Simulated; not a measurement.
# N2Ag2O2C, PBE: a self-consistent calculation at fixed positions

Program: an electronic-structure code (development build), plane waves with its own PAW datasets. The cell is a crystal's, with a point defect. It was generated, and needn't be a real material.

## Input

Lengths are in Å, energies in eV and positions fractional. Keys for the starting density, mixing and convergence are left out.

```yaml
crystal:
  lattice:
    - [5.233303, -0.01978, -0.075523]
    - [-0.023029, 6.269783, 0.066345]
    - [-0.047138, 0.035567, 3.419865]
  atoms:
    - { symbol: "N", position: [0.783937, 0.25094, 0.22175] }
    - { symbol: "N", position: [0.212874, 0.749197, 0.779177] }
    - { symbol: Ag, position: [0.995007, 0.000684, 0.005235] }
    - { symbol: Ag, position: [0.001127, 0.502004, 0.987304] }
    - { symbol: O, position: [0.379789, 0.248198, 0.437295] }
    - { symbol: O, position: [0.627232, 0.750599, 0.553546] }
    - { symbol: C, position: [0.57595, 0.249936, 0.321628] }
kpoints:
  mp_grid: { grid: [4, 3, 5], shift: [0.0, 0.5, 0.0] }
magnetization:
  spin_polarized: false
scf:
  occupations: { method: fermi_dirac }
  lower_state_search: "off"
hamiltonian:
  pseudopotentials: { kind: paw }
  xc: pbe
basis:
  ecutwfc: 420
```

## Result

- Free energy: -17323.7201 eV per cell, -2474.8172 eV per atom (its zero depends on the PAW datasets)
- Energy extrapolated to zero smearing: -17323.6235 eV per cell
- Valence electrons: 64
- k-points at the start of the run: 31
- Spin: not polarised

Electrons near each atom are the smooth valence density's integral over a sphere (radii in Å: N 1.02, Ag 1.40, O 0.95, C 1.06). The spheres may overlap, only waves up to 11 Å⁻¹ are summed, and the values aren't ionic charges.

| Atom | Electrons |
|---|---|
| N 1 | 5.56 |
| N 2 | 4.36 |
| Ag 3 | 17.97 |
| Ag 4 | 18.03 |
| O 5 | 6.13 |
| O 6 | 5.18 |
| C 7 | 6.21 |

Long-wave Fourier components of the smooth valence density, as its integral over the cell times exp(-iG·r), in electrons:

| h k l | d, Å | Re | Im |
|---|---|---|---|
| 0 1 0 | 6.269 | 0.05 | -3.15 |
| 1 0 0 | 5.232 | 23.9 | 2.14 |
| 1 -1 0 | 4.031 | -2.02 | -2.13 |
| 1 1 0 | 4.003 | 1.89 | 3.19 |
| 0 0 1 | 3.418 | 18.7 | -1.94 |
| 0 2 0 | 3.134 | 7.82 | -0.50 |
| 0 1 1 | 3.028 | -11.7 | -0.41 |
| 0 1 -1 | 2.975 | 11.5 | 2.43 |
| 1 0 -1 | 2.899 | 26.3 | -2.66 |
| 1 0 1 | 2.825 | 35.4 | 2.24 |
| 1 -2 0 | 2.697 | 29.4 | -0.55 |
| 1 2 0 | 2.680 | 29.0 | -1.24 |
| 1 -1 -1 | 2.653 | -3.60 | 1.59 |
| 2 0 0 | 2.616 | 18.4 | -0.92 |

This state isn't known to be the ground state.
